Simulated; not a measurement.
# N8Rh4Tl4, a composed functional: a self-consistent calculation at fixed positions

Program: an electronic-structure code (development build), plane waves with its own PAW datasets. The cell is a known structure type with other elements put in, at an estimated volume. It was generated, and needn't be a real material.

## Input

Lengths are in Å, energies in eV and positions fractional. Keys for the starting density, mixing and convergence are left out.

```yaml
crystal:
  lattice:
    - [5.642958, 0.0, 0.0]
    - [0.0, 6.51599, 0.0]
    - [0.0, 0.0, 5.299415]
  atoms:
    - { symbol: "N", position: [0.083, 0.125, 0.376] }
    - { symbol: "N", position: [0.917, 0.875, 0.876] }
    - { symbol: "N", position: [0.417, 0.625, 0.876] }
    - { symbol: "N", position: [0.583, 0.375, 0.376] }
    - { symbol: Rh, position: [0.083, 0.625, 0.0] }
    - { symbol: Rh, position: [0.917, 0.375, 0.5] }
    - { symbol: Rh, position: [0.417, 0.125, 0.5] }
    - { symbol: Rh, position: [0.583, 0.875, 0.0] }
    - { symbol: "N", position: [0.083, 0.625, 0.376] }
    - { symbol: "N", position: [0.917, 0.375, 0.876] }
    - { symbol: "N", position: [0.417, 0.125, 0.876] }
    - { symbol: "N", position: [0.583, 0.875, 0.376] }
    - { symbol: Tl, position: [0.083, 0.125, 0.0] }
    - { symbol: Tl, position: [0.917, 0.875, 0.5] }
    - { symbol: Tl, position: [0.417, 0.625, 0.5] }
    - { symbol: Tl, position: [0.583, 0.375, 0.0] }
kpoints:
  mp_grid: { grid: [3, 3, 4], shift: [0.0, 0.0, 0.0] }
magnetization:
  spin_polarized: false
scf:
  occupations: { method: methfessel_paxton, width: 0.1963 }
  lower_state_search: "off"
hamiltonian:
  pseudopotentials: { kind: paw }
  xc: { exchange: { rpw86: 0.17, slater: 0.83 }, correlation: pbe }
basis:
  ecutwfc: 420
```

## Result

- Free energy: -72537.0366 eV per cell, -4533.5648 eV per atom (its zero depends on the PAW datasets)
- Energy extrapolated to zero smearing: -72537.0406 eV per cell
- Valence electrons: 160
- k-points at the start of the run: 12
- Spin: not polarised

Electrons near each atom are the smooth valence density's integral over a sphere (radii in Å: N 1.02, Rh 1.40, Tl 1.40). The spheres may overlap, only waves up to 11 Å⁻¹ are summed, and the values aren't ionic charges.

| Atom | Electrons |
|---|---|
| N 1 | 5.06 |
| N 2 | 5.06 |
| N 3 | 5.06 |
| N 4 | 5.06 |
| Rh 5 | 16.75 |
| Rh 6 | 16.75 |
| Rh 7 | 16.75 |
| Rh 8 | 16.75 |
| N 9 | 5.06 |
| N 10 | 5.06 |
| N 11 | 5.06 |
| N 12 | 5.06 |
| Tl 13 | 12.24 |
| Tl 14 | 12.24 |
| Tl 15 | 12.24 |
| Tl 16 | 12.24 |

Long-wave Fourier components of the smooth valence density, as its integral over the cell times exp(-iG·r), in electrons:

| h k l | d, Å | Re | Im |
|---|---|---|---|
| 1 1 0 | 4.266 | -9.93 | 0.00 |
| 1 -1 0 | 4.266 | -9.93 | 0.00 |
| 0 1 1 | 4.111 | 0.05 | 11.4 |
| 0 1 -1 | 4.111 | -0.05 | 11.4 |
| 1 1 1 | 3.323 | 0.00 | 5.43 |
| 1 1 -1 | 3.323 | 0.00 | 5.43 |
| 1 -1 1 | 3.323 | 0.00 | 5.43 |
| 1 -1 -1 | 3.323 | 0.00 | 5.43 |
| 0 2 0 | 3.258 | -0.03 | 0.00 |
| 1 2 0 | 2.821 | -45.5 | 0.00 |
| 1 -2 0 | 2.821 | 45.5 | 0.00 |
| 2 0 0 | 2.821 | 45.9 | 0.00 |
| 0 0 2 | 2.650 | 62.0 | 24.0 |
| 2 1 0 | 2.589 | 8.45 | 0.00 |

This state isn't known to be the ground state.
